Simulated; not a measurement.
# Ca8In4, PBE: a self-consistent calculation at fixed positions

Program: an electronic-structure code (development build), plane waves with its own PAW datasets. The cell is strained, with displaced atoms. It was generated, and needn't be a real material.

## Input

Lengths are in Å, energies in eV and positions fractional. Keys for the starting density, mixing and convergence are left out.

```yaml
crystal:
  lattice:
    - [7.1649, -0.016145, 0.071952]
    - [-0.01192, 5.273105, -0.035621]
    - [0.098804, -0.066251, 10.013672]
  atoms:
    - { symbol: Ca, position: [0.033408, 0.242611, 0.700246] }
    - { symbol: Ca, position: [0.464921, 0.750582, 0.199506] }
    - { symbol: Ca, position: [0.526821, 0.255848, 0.802422] }
    - { symbol: Ca, position: [0.962564, 0.744172, 0.292253] }
    - { symbol: In, position: [0.231036, 0.259064, 0.390299] }
    - { symbol: In, position: [0.278401, 0.751747, 0.89241] }
    - { symbol: In, position: [0.722789, 0.245442, 0.127881] }
    - { symbol: In, position: [0.775348, 0.747339, 0.612275] }
    - { symbol: Ca, position: [0.170632, 0.243732, 0.063718] }
    - { symbol: Ca, position: [0.3212, 0.752235, 0.571568] }
    - { symbol: Ca, position: [0.666857, 0.254295, 0.433401] }
    - { symbol: Ca, position: [0.821867, 0.749565, 0.931277] }
kpoints:
  mp_grid: { grid: [3, 4, 2], shift: [0.5, 0.5, 0.0] }
magnetization:
  spin_polarized: false
scf:
  occupations: { method: fermi_dirac }
  lower_state_search: "off"
hamiltonian:
  pseudopotentials: { kind: paw }
  xc: pbe
basis:
  ecutwfc: 420
```

## Result

- Free energy: -36930.8676 eV per cell, -3077.5723 eV per atom (its zero depends on the PAW datasets)
- Energy extrapolated to zero smearing: -36930.7111 eV per cell
- Valence electrons: 132
- k-points at the start of the run: 12
- Spin: not polarised

Electrons near each atom are the smooth valence density's integral over a sphere (radii in Å: Ca 1.40, In 1.40). The spheres may overlap, only waves up to 11 Å⁻¹ are summed, and the values aren't ionic charges.

| Atom | Electrons |
|---|---|
| Ca 1 | 8.39 |
| Ca 2 | 8.39 |
| Ca 3 | 8.38 |
| Ca 4 | 8.38 |
| In 5 | 11.48 |
| In 6 | 11.51 |
| In 7 | 11.50 |
| In 8 | 11.48 |
| Ca 9 | 8.42 |
| Ca 10 | 8.42 |
| Ca 11 | 8.44 |
| Ca 12 | 8.41 |

Long-wave Fourier components of the smooth valence density, as its integral over the cell times exp(-iG·r), in electrons:

| h k l | d, Å | Re | Im |
|---|---|---|---|
| 0 0 1 | 10.011 | 0.02 | -0.64 |
| 1 0 0 | 7.164 | -1.08 | -0.40 |
| 1 0 1 | 5.881 | 0.20 | -0.22 |
| 1 0 -1 | 5.772 | -2.36 | -1.05 |
| 0 1 0 | 5.273 | -0.36 | 0.05 |
| 0 0 2 | 5.006 | 0.73 | -0.74 |
| 0 1 -1 | 4.691 | 11.9 | 0.81 |
| 0 1 1 | 4.640 | -9.60 | 1.66 |
| 1 -1 0 | 4.255 | 0.86 | -0.66 |
| 1 1 0 | 4.238 | -0.21 | 0.39 |
| 1 0 2 | 4.142 | 15.4 | -4.15 |
| 1 0 -2 | 4.066 | -15.7 | -1.23 |
| 1 -1 1 | 3.948 | -7.40 | 2.43 |
| 1 1 1 | 3.904 | 8.81 | -1.34 |

This state isn't known to be the ground state.
